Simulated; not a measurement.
# TeF2, a composed functional: a self-consistent calculation at fixed positions

Program: an electronic-structure code (development build), plane waves with its own PAW datasets. The system is an isolated atom, molecule or cluster in a periodic box.

## Input

Lengths are in Å, energies in eV and positions fractional. Keys for the starting density, mixing and convergence are left out.

```yaml
crystal:
  lattice:
    - [14.526929, 0.0, 0.0]
    - [0.0, 12.957028, 0.0]
    - [0.0, 0.0, 13.733108]
  atoms:
    - { symbol: Te, position: [0.506868353, 0.456085383, 0.509904891] }
    - { symbol: F, position: [0.593203003, 0.528598633, 0.430311279] }
    - { symbol: F, position: [0.406796997, 0.543914617, 0.569688721] }
kpoints:
  mp_grid: { grid: [1, 1, 1], shift: [0.0, 0.0, 0.0] }
magnetization:
  spin_polarized: false
scf:
  occupations: { method: gaussian, width: 0.1309 }
  lower_state_search: "off"
hamiltonian:
  pseudopotentials: { kind: paw }
  xc: { exchange: pbe, correlation: lyp }
basis:
  ecutwfc: 420
```

## Result

- Free energy: -8592.5343 eV per cell, -2864.1781 eV per atom (its zero depends on the PAW datasets)
- Energy extrapolated to zero smearing: -8592.5343 eV per cell
- Valence electrons: 30
- k-points at the start of the run: 1
- Spin: not polarised

Electrons near each atom are the smooth valence density's integral over a sphere (radii in Å: Te 1.40, F 0.96). The spheres may overlap, only waves up to 11 Å⁻¹ are summed, and the values aren't ionic charges.

| Atom | Electrons |
|---|---|
| Te 1 | 14.09 |
| F 2 | 6.67 |
| F 3 | 6.61 |

Long-wave Fourier components of the smooth valence density, as its integral over the cell times exp(-iG·r), in electrons:

| h k l | d, Å | Re | Im |
|---|---|---|---|
| 1 0 0 | 14.527 | -27.0 | 0.63 |
| 0 0 1 | 13.733 | -27.9 | 0.95 |
| 0 1 0 | 12.957 | -28.3 | -0.90 |
| 1 0 1 | 9.980 | 28.4 | -1.52 |
| 1 0 -1 | 9.980 | 22.0 | 0.32 |
| 1 1 0 | 9.670 | 26.0 | 0.69 |
| 1 -1 0 | 9.670 | 24.9 | -2.04 |
| 0 1 1 | 9.424 | 26.3 | 0.28 |
| 0 1 -1 | 9.424 | 26.4 | 1.95 |
| 1 1 1 | 7.906 | -27.3 | 0.72 |
| 1 1 -1 | 7.906 | -21.2 | -2.47 |
| 1 -1 1 | 7.906 | -26.4 | 2.20 |
| 1 -1 -1 | 7.906 | -20.2 | 2.13 |
| 2 0 0 | 7.263 | 19.2 | -1.17 |

This state isn't known to be the ground state.
